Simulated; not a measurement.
# Sb2Te2Se, Hartree-Fock: a self-consistent calculation at fixed positions

Program: an electronic-structure code (development build), plane waves with its own PAW datasets. The cell is strained, with displaced atoms. It was generated, and needn't be a real material.

## Input

Lengths are in Å, energies in eV and positions fractional. Keys for the starting density, mixing and convergence are left out.

```yaml
crystal:
  lattice:
    - [1.977195, 3.769002, 0.081005]
    - [-1.979188, 3.770153, 0.043699]
    - [0.089554, -2.341497, 10.007231]
  atoms:
    - { symbol: Sb, position: [0.323029, 0.443697, 0.167146] }
    - { symbol: Sb, position: [0.572054, 0.653414, 0.806592] }
    - { symbol: Te, position: [0.810439, 0.739378, 0.394705] }
    - { symbol: Te, position: [0.252434, 0.145943, 0.642269] }
    - { symbol: Se, position: [0.012579, 0.005718, 0.022179] }
kpoints:
  mp_grid: { grid: [4, 4, 1], shift: [0, 0, 0] }
magnetization:
  spin_polarized: false
scf:
  occupations: { method: fermi_dirac }
hamiltonian:
  pseudopotentials: { kind: paw }
  xc: hf
basis:
  ecutwfc: 420
```

## Result

The hybrid ran on the mesh above. Its free energy and density were then corrected to a 5×5×2 mesh, by adding the change that a PBE run showed between the two meshes.

- Free energy: -32109.9633 eV per cell, -6421.9927 eV per atom (its zero depends on the PAW datasets)
- Valence electrons: 78
- k-points at the start of the run: 10
- Spin: not polarised

Electrons near each atom are the smooth valence density's integral over a sphere (radii in Å: Sb 1.40, Te 1.40, Se 1.40). The spheres may overlap, only waves up to 11 Å⁻¹ are summed, and the values aren't ionic charges.

| Atom | Electrons |
|---|---|
| Sb 1 | 12.75 |
| Sb 2 | 12.91 |
| Te 3 | 14.02 |
| Te 4 | 14.14 |
| Se 5 | 15.10 |

Long-wave Fourier components of the smooth valence density, as the integral over the cell of the density times exp(-iG·r), in electrons:

| h k l | d, Å | Re | Im |
|---|---|---|---|
| 0 0 1 | 10.043 | 5.65 | 1.21 |
| 0 0 2 | 5.022 | -1.37 | -6.05 |
| 1 1 -1 | 3.724 | 1.73 | 3.07 |
| 1 1 0 | 3.685 | -4.43 | -4.50 |
| 1 0 0 | 3.490 | 2.41 | -6.03 |
| 0 1 0 | 3.480 | 2.85 | 6.20 |
| 0 1 -1 | 3.413 | -0.60 | -8.64 |
| 1 0 -1 | 3.387 | 0.99 | 3.65 |
| 0 0 3 | 3.348 | 6.23 | -14.2 |
| 1 1 -2 | 3.325 | 4.04 | 7.67 |
| 1 1 1 | 3.244 | 47.8 | -0.10 |
| 1 0 1 | 3.214 | 5.76 | -12.8 |
| 0 1 1 | 3.176 | 4.12 | 3.82 |
| 0 1 -2 | 3.030 | 41.0 | 5.17 |

This state isn't known to be the ground state.
